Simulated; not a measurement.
# Ti3NbMnS7, PBE +U: a self-consistent calculation at fixed positions

Program: an electronic-structure code (development build), plane waves with its own PAW datasets. The cell is a crystal's, with a point defect. It was generated, and needn't be a real material.

## Input

Lengths are in Å, energies in eV and positions fractional. Keys for the starting density, mixing and convergence are left out.

```yaml
crystal:
  lattice:
    - [-0.036779, 3.5008, 0.005501]
    - [5.729361, -1.810228, 0.010495]
    - [2.641176, -0.043766, -10.284004]
  atoms:
    - { symbol: Ti, position: [0.145083, 0.245721, 0.073465], spin: 1.0 }
    - { symbol: Nb, position: [0.851789, 0.720827, 0.909803], spin: 1.0 }
    - { symbol: Ti, position: [0.337295, 0.629021, 0.334809], spin: 1.0 }
    - { symbol: Ti, position: [0.712171, 0.375095, 0.645772], spin: 1.0 }
    - { symbol: Mn, position: [0.940379, 0.974368, 0.51145], spin: 4.5 }
    - { symbol: S, position: [0.916706, 0.92623, 0.276667] }
    - { symbol: S, position: [0.026909, 0.050615, 0.701513] }
    - { symbol: S, position: [0.196776, 0.512148, 0.853898] }
    - { symbol: S, position: [0.699494, 0.488694, 0.137206] }
    - { symbol: S, position: [0.378508, 0.731129, 0.548259] }
    - { symbol: S, position: [0.626665, 0.268512, 0.454447] }
    - { symbol: S, position: [0.466948, 0.987296, 0.003975] }
kpoints:
  mp_grid: { grid: [5, 3, 2], shift: [0.5, 0.0, 0.0] }
magnetization:
  spin_polarized: true
scf:
  occupations: { method: cold, width: 0.0339 }
  lower_state_search: full
hamiltonian:
  pseudopotentials: { kind: paw }
  xc: pbe
  hubbard:
    projectors: atomic
    sites:
      - { species: Mn, l: d, u_eff: 2.68 }
      - { species: Nb, l: d, u_eff: 2.4 }
      - { species: Ti, l: d, u_eff: 2.3 }
basis:
  ecutwfc: 420
```

## Result

- Free energy: -22262.5554 eV per cell, -1855.2129 eV per atom (its zero depends on the PAW datasets)
- Energy extrapolated to zero smearing: -22262.5554 eV per cell
- Valence electrons: 106
- k-points at the start of the run: 16
- Spin: collinear
- Total spin moment of the cell: about -0.3 μB

Electrons near each atom are the smooth valence density's integral over a sphere (radii in Å: Ti 1.40, Nb 1.40, Mn 1.40, S 1.32). The spheres may overlap, only waves up to 11 Å⁻¹ are summed, and the values aren't ionic charges. The spin moments are the program's own, from other spheres that don't overlap.

| Atom | Electrons | Spin moment, μB |
|---|---|---|
| Ti 1 | 11.06 | -0.70 |
| Nb 2 | 11.66 | -0.69 |
| Ti 3 | 10.87 | -0.87 |
| Ti 4 | 10.87 | -0.74 |
| Mn 5 | 15.03 | 3.38 |
| S 6 | 5.53 | 0.05 |
| S 7 | 5.60 | 0.03 |
| S 8 | 5.74 | 0.02 |
| S 9 | 5.53 | 0.05 |
| S 10 | 5.77 | 0.05 |
| S 11 | 5.60 | 0.07 |
| S 12 | 5.42 | 0.00 |

Long-wave Fourier components of the smooth valence density, as its integral over the cell times exp(-iG·r), in electrons:

| h k l | d, Å | Re | Im |
|---|---|---|---|
| 0 0 1 | 10.290 | -7.31 | 1.68 |
| 0 1 0 | 5.534 | 0.45 | 3.58 |
| 0 1 1 | 5.468 | -6.66 | -1.37 |
| 0 0 2 | 5.145 | 18.0 | -2.96 |
| 0 1 -1 | 4.439 | -10.1 | -1.46 |
| 0 1 2 | 4.339 | -10.3 | -5.54 |
| 0 0 3 | 3.430 | 2.42 | 5.38 |
| 0 1 -2 | 3.376 | 34.0 | 1.69 |
| 1 -1 0 | 3.356 | 14.9 | 2.46 |
| 1 0 0 | 3.319 | 11.7 | 5.27 |
| 0 1 3 | 3.303 | -27.8 | -3.71 |
| 1 -1 -1 | 3.267 | -8.70 | -1.07 |
| 1 0 1 | 3.226 | -9.28 | -1.51 |
| 1 -1 1 | 3.120 | 11.6 | -5.64 |

This state isn't known to be the ground state.
